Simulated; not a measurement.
# Cl4Au4, PBE0: a self-consistent calculation at fixed positions

Program: an electronic-structure code (development build), plane waves with its own PAW datasets. The cell is a known structure type with other elements put in, then strained and with its atoms displaced. It was generated, and needn't be a real material.

## Input

Lengths are in Å, energies in eV and positions fractional. Keys for the starting density, mixing and convergence are left out.

```yaml
crystal:
  lattice:
    - [4.084596, 0.000516, 0.076355]
    - [0.000516, 4.106886, -0.002748]
    - [0.215878, -0.007768, 11.053195]
  atoms:
    - { symbol: Cl, position: [0.238608, 0.271558, 0.159991] }
    - { symbol: Cl, position: [0.277014, 0.233145, 0.668211] }
    - { symbol: Cl, position: [0.70652, 0.75027, 0.339619] }
    - { symbol: Cl, position: [0.736265, 0.750036, 0.838709] }
    - { symbol: Au, position: [0.017393, 0.013539, 0.996842] }
    - { symbol: Au, position: [0.530987, 0.006802, 0.501124] }
    - { symbol: Au, position: [0.501602, 0.495306, 0.003146] }
    - { symbol: Au, position: [0.005972, 0.511105, 0.494336] }
kpoints:
  mp_grid: { grid: [3, 3, 1], shift: [0, 0, 0] }
magnetization:
  spin_polarized: false
scf:
  occupations: { method: fermi_dirac, width: 0.0109 }
hamiltonian:
  pseudopotentials: { kind: paw }
  xc: pbe0
basis:
  ecutwfc: 420
```

## Result

The hybrid ran on the mesh above. Its free energy and density were then corrected to a 5×5×2 mesh, by adding the change that a PBE run showed between the two meshes.

- Free energy: -56919.9854 eV per cell, -7114.9982 eV per atom (its zero depends on the PAW datasets)
- Valence electrons: 104
- k-points at the start of the run: 5
- Spin: not polarised

Electrons near each atom are the smooth valence density's integral over a sphere (radii in Å: Cl 1.28, Au 1.40). The spheres may overlap, only waves up to 11 Å⁻¹ are summed, and the values aren't ionic charges.

| Atom | Electrons |
|---|---|
| Cl 1 | 6.41 |
| Cl 2 | 6.27 |
| Cl 3 | 6.42 |
| Cl 4 | 6.32 |
| Au 5 | 17.92 |
| Au 6 | 18.10 |
| Au 7 | 18.07 |
| Au 8 | 17.82 |

Long-wave Fourier components of the smooth valence density, as the integral over the cell of the density times exp(-iG·r), in electrons:

| h k l | d, Å | Re | Im |
|---|---|---|---|
| 0 0 1 | 11.047 | 0.28 | -0.30 |
| 0 0 2 | 5.524 | 54.6 | 1.14 |
| 0 1 0 | 4.107 | -0.16 | -1.20 |
| 1 0 0 | 4.082 | -1.96 | 0.70 |
| 1 0 1 | 3.878 | 0.60 | -4.04 |
| 0 1 -1 | 3.851 | -0.80 | -4.26 |
| 0 1 1 | 3.848 | -0.44 | -0.13 |
| 1 0 -1 | 3.783 | 0.72 | -3.41 |
| 0 0 3 | 3.682 | 0.08 | -1.94 |
| 1 0 2 | 3.345 | -12.7 | 2.18 |
| 0 1 -2 | 3.298 | 13.8 | -0.90 |
| 0 1 2 | 3.294 | -13.8 | -0.81 |
| 1 0 -2 | 3.225 | 14.1 | -0.07 |
| 1 1 0 | 2.896 | -12.6 | 1.17 |

This state isn't known to be the ground state.
